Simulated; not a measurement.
# O4Bi2InS, a composed functional: a self-consistent calculation at fixed positions

Program: an electronic-structure code (development build), plane waves with its own PAW datasets. The cell is a known structure type with other elements put in, then strained and with its atoms displaced. It was generated, and needn't be a real material.

## Input

Lengths are in Å, energies in eV and positions fractional. Keys for the starting density, mixing and convergence are left out.

```yaml
crystal:
  lattice:
    - [3.650169, -0.047402, 0.000656]
    - [-0.047402, 3.750562, 0.016972]
    - [0.001612, 0.041688, 9.201718]
  atoms:
    - { symbol: O, position: [0.042323, 0.535504, 0.152706] }
    - { symbol: O, position: [0.479974, 0.018352, 0.146257] }
    - { symbol: O, position: [0.039952, 0.535542, 0.861507] }
    - { symbol: O, position: [0.48381, 0.993317, 0.851585] }
    - { symbol: Bi, position: [0.473651, 0.501325, 0.258717] }
    - { symbol: Bi, position: [0.483677, 0.526405, 0.735115] }
    - { symbol: In, position: [0.018385, 0.015882, 0.514312] }
    - { symbol: S, position: [0.024684, 0.057283, 0.017321] }
kpoints:
  mp_grid: { grid: [5, 5, 2], shift: [0.0, 0.5, 0.5] }
magnetization:
  spin_polarized: false
scf:
  occupations: { method: fermi_dirac, width: 0.0219 }
  lower_state_search: "off"
hamiltonian:
  pseudopotentials: { kind: paw }
  xc: { exchange: r2scan, correlation: pbe }
total_charge: 1
basis:
  ecutwfc: 500
```

## Result

- Free energy: -33609.5692 eV per cell, -4201.1961 eV per atom (its zero depends on the PAW datasets)
- Energy extrapolated to zero smearing: -33609.5669 eV per cell
- Valence electrons: 72
- k-points at the start of the run: 25
- Spin: not polarised

Electrons near each atom are the smooth valence density's integral over a sphere (radii in Å: O 0.95, Bi 1.40, In 1.40, S 1.32). The spheres may overlap, only waves up to 11 Å⁻¹ are summed, and the values aren't ionic charges.

| Atom | Electrons |
|---|---|
| O 1 | 5.78 |
| O 2 | 5.68 |
| O 3 | 5.64 |
| O 4 | 5.63 |
| Bi 5 | 13.15 |
| Bi 6 | 12.93 |
| In 7 | 11.27 |
| S 8 | 4.73 |

Long-wave Fourier components of the smooth valence density, as its integral over the cell times exp(-iG·r), in electrons:

| h k l | d, Å | Re | Im |
|---|---|---|---|
| 0 0 1 | 9.201 | 5.45 | 0.24 |
| 0 0 2 | 4.601 | -13.6 | -3.14 |
| 0 1 0 | 3.749 | -6.86 | 1.49 |
| 1 0 0 | 3.649 | -7.04 | -7.53 |
| 0 1 1 | 3.483 | -6.10 | 1.74 |
| 0 1 -1 | 3.461 | -2.17 | -0.18 |
| 1 0 1 | 3.393 | -4.67 | -1.35 |
| 1 0 -1 | 3.392 | -3.28 | -1.53 |
| 0 0 3 | 3.067 | -18.0 | 2.48 |
| 0 1 2 | 2.920 | 23.2 | -4.51 |
| 0 1 -2 | 2.894 | 24.5 | -1.78 |
| 1 0 2 | 2.860 | 23.6 | 0.67 |
| 1 0 -2 | 2.858 | 24.2 | 2.59 |
| 1 -1 0 | 2.649 | 5.57 | 2.28 |

This state isn't known to be the ground state.
